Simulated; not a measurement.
# Ti2Ge2Sm2, a composed functional: a self-consistent calculation at fixed positions

Program: an electronic-structure code (development build), plane waves with its own PAW datasets. The cell matches entry 1521590 of the Crystallography Open Database, at 0.979 times its volume per atom.

## Input

Lengths are in Å, energies in eV and positions fractional. Keys for the starting density, mixing and convergence are left out.

```yaml
crystal:
  lattice:
    - [0.0, 4.050711, 0.0]
    - [4.050711, 0.0, 0.0]
    - [2.025355, 2.025355, -7.697244]
  atoms:
    - { symbol: Ti, position: [0.5, 0.0, 0.0] }
    - { symbol: Ti, position: [0.0, 0.5, 0.0] }
    - { symbol: Ge, position: [0.134, 0.134, 0.732] }
    - { symbol: Ge, position: [0.866, 0.866, 0.268] }
    - { symbol: Sm, position: [0.323, 0.323, 0.354] }
    - { symbol: Sm, position: [0.677, 0.677, 0.646] }
kpoints:
  mp_grid: { grid: [5, 5, 3], shift: [0.0, 0.0, 0.0] }
magnetization:
  spin_polarized: false
scf:
  occupations: { method: fermi_dirac, width: 0.0564 }
  lower_state_search: "off"
hamiltonian:
  pseudopotentials: { kind: paw }
  xc: { exchange: { b88: 0.73, rpw86: 0.27 }, correlation: pbe }
basis:
  ecutwfc: 420
```

## Result

- Free energy: -30197.2406 eV per cell, -5032.8734 eV per atom (its zero depends on the PAW datasets)
- Energy extrapolated to zero smearing: -30196.9801 eV per cell
- Valence electrons: 84
- k-points at the start of the run: 24
- Spin: not polarised

Electrons near each atom are the smooth valence density's integral over a sphere (radii in Å: Ti 1.40, Ge 1.40, Sm 1.40). The spheres may overlap, only waves up to 11 Å⁻¹ are summed, and the values aren't ionic charges.

| Atom | Electrons |
|---|---|
| Ti 1 | 10.77 |
| Ti 2 | 10.77 |
| Ge 3 | 13.18 |
| Ge 4 | 13.18 |
| Sm 5 | 13.75 |
| Sm 6 | 13.75 |

Long-wave Fourier components of the smooth valence density, as its integral over the cell times exp(-iG·r), in electrons:

| h k l | d, Å | Re | Im |
|---|---|---|---|
| 0 0 1 | 7.697 | 1.63 | 0.00 |
| 0 1 0 | 3.917 | 5.19 | 0.00 |
| 1 0 0 | 3.917 | 5.19 | 0.00 |
| 0 1 1 | 3.917 | 5.19 | 0.00 |
| 1 0 1 | 3.917 | 5.19 | 0.00 |
| 0 0 2 | 3.849 | -9.88 | 0.00 |
| 1 0 -1 | 3.179 | 1.45 | 0.00 |
| 0 1 2 | 3.179 | 1.45 | 0.00 |
| 0 1 -1 | 3.179 | 1.45 | 0.00 |
| 1 0 2 | 3.179 | 1.45 | 0.00 |
| 1 1 1 | 2.864 | 21.4 | 0.00 |
| 1 -1 0 | 2.864 | 21.4 | 0.00 |
| 1 1 0 | 2.684 | -24.6 | 0.00 |
| 1 1 2 | 2.684 | -24.6 | 0.00 |

This state isn't known to be the ground state.
